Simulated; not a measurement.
# Co2B2, r2SCAN: a self-consistent calculation at fixed positions

Program: an electronic-structure code (development build), plane waves with its own PAW datasets. The cell is a known structure type with other elements put in, at an estimated volume. It was generated, and needn't be a real material.

## Input

Lengths are in Å, energies in eV and positions fractional. Keys for the starting density, mixing and convergence are left out.

```yaml
crystal:
  lattice:
    - [3.02801063, 0.0, 0.0]
    - [1.51400481, -4.00490613, 0.0]
    - [0.0, 0.0, -2.90681614]
  atoms:
    - { symbol: Co, position: [0.146, 0.708, 0.75] }
    - { symbol: Co, position: [0.854, 0.292, 0.25] }
    - { symbol: B, position: [0.444, 0.112, 0.75] }
    - { symbol: B, position: [0.556, 0.888, 0.25] }
kpoints:
  mp_grid: { grid: [6, 5, 6], shift: [0.0, 0.0, 0.0] }
magnetization:
  spin_polarized: false
scf:
  occupations: { method: tetrahedron }
  lower_state_search: "off"
hamiltonian:
  pseudopotentials: { kind: paw }
  xc: r2scan
basis:
  ecutwfc: 500
```

## Result

- Free energy: -10576.1633 eV per cell, -2644.0408 eV per atom (its zero depends on the PAW datasets)
- Valence electrons: 40
- k-points at the start of the run: 64
- Spin: not polarised

Electrons near each atom are the smooth valence density's integral over a sphere (radii in Å: Co 1.39, B 1.15). The spheres may overlap, only waves up to 11 Å⁻¹ are summed, and the values aren't ionic charges.

| Atom | Electrons |
|---|---|
| Co 1 | 17.07 |
| Co 2 | 17.07 |
| B 3 | 3.26 |
| B 4 | 3.26 |

Long-wave Fourier components of the smooth valence density, as the integral over the cell of the density times exp(-iG·r), in electrons:

| h k l | d, Å | Re | Im |
|---|---|---|---|
| 0 1 0 | 4.005 | -4.48 | 0.00 |
| 1 0 0 | 2.832 | 12.5 | 0.00 |
| 1 1 0 | 2.832 | 12.5 | 0.00 |
| 0 1 1 | 2.353 | -19.9 | 0.00 |
| 0 1 -1 | 2.353 | 19.9 | 0.00 |
| 1 0 1 | 2.029 | 15.7 | 0.00 |
| 1 0 -1 | 2.029 | -15.7 | 0.00 |
| 1 1 1 | 2.029 | -15.7 | 0.00 |
| 1 1 -1 | 2.029 | 15.7 | 0.00 |
| 1 2 0 | 2.003 | -18.2 | 0.00 |
| 1 -1 0 | 2.003 | -18.2 | 0.00 |
| 0 2 0 | 2.002 | -16.4 | 0.00 |
| 1 2 1 | 1.649 | -6.25 | 0.00 |
| 1 2 -1 | 1.649 | 6.25 | 0.00 |

This state isn't known to be the ground state. Spin polarisation was switched off, and a magnetic state may lie much lower.
